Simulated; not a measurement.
# Co2Cl4, PBE: a self-consistent calculation at fixed positions

Program: an electronic-structure code (development build), plane waves with its own PAW datasets. The cell is a known structure type with other elements put in, at an estimated volume. It was generated, and needn't be a real material.

## Input

Lengths are in Å, energies in eV and positions fractional. Keys for the starting density, mixing and convergence are left out.

```yaml
crystal:
  lattice:
    - [3.663573, 0.0, 0.0]
    - [0.0, 3.663573, 0.0]
    - [0.0, 0.0, 10.564953]
  atoms:
    - { symbol: Co, position: [0.0, 0.0, 0.0] }
    - { symbol: Co, position: [0.5, 0.5, 0.5] }
    - { symbol: Cl, position: [0.0, 0.5, 0.125] }
    - { symbol: Cl, position: [0.0, 0.5, 0.625] }
    - { symbol: Cl, position: [0.5, 0.0, 0.375] }
    - { symbol: Cl, position: [0.5, 0.0, 0.875] }
kpoints:
  mp_grid: { grid: [5, 5, 2], shift: [0.5, 0.5, 0.5] }
magnetization:
  spin_polarized: false
scf:
  occupations: { method: fermi_dirac }
  lower_state_search: "off"
hamiltonian:
  pseudopotentials: { kind: paw }
  xc: pbe
basis:
  ecutwfc: 420
```

## Result

- Free energy: -14571.9566 eV per cell, -2428.6594 eV per atom (its zero depends on the PAW datasets)
- Energy extrapolated to zero smearing: -14571.7519 eV per cell
- Valence electrons: 62
- k-points at the start of the run: 6
- Spin: not polarised

Electrons near each atom are the smooth valence density's integral over a sphere (radii in Å: Co 1.39, Cl 1.28). The spheres may overlap, only waves up to 11 Å⁻¹ are summed, and the values aren't ionic charges.

| Atom | Electrons |
|---|---|
| Co 1 | 16.58 |
| Co 2 | 16.58 |
| Cl 3 | 6.21 |
| Cl 4 | 6.21 |
| Cl 5 | 6.21 |
| Cl 6 | 6.21 |

Long-wave Fourier components of the smooth valence density, as the integral over the cell of the density times exp(-iG·r), in electrons:

| h k l | d, Å | Re | Im |
|---|---|---|---|
| 0 0 2 | 5.282 | 30.2 | 0.00 |
| 0 1 1 | 3.461 | 26.5 | 0.00 |
| 0 1 -1 | 3.461 | 26.5 | 0.00 |
| 1 0 1 | 3.461 | 26.5 | 0.00 |
| 1 0 -1 | 3.461 | 26.5 | 0.00 |
| 0 1 2 | 3.010 | 0.00 | 14.0 |
| 0 1 -2 | 3.010 | 0.00 | -14.0 |
| 1 0 2 | 3.010 | 0.00 | -14.0 |
| 1 0 -2 | 3.010 | 0.00 | 14.0 |
| 0 0 4 | 2.641 | 12.1 | 0.00 |
| 1 1 0 | 2.591 | 12.3 | 0.00 |
| 1 -1 0 | 2.591 | 12.3 | 0.00 |
| 0 1 3 | 2.539 | 22.9 | 0.00 |
| 0 1 -3 | 2.539 | 22.9 | 0.00 |

This state isn't known to be the ground state. Spin polarisation was switched off, and a magnetic state may lie much lower.
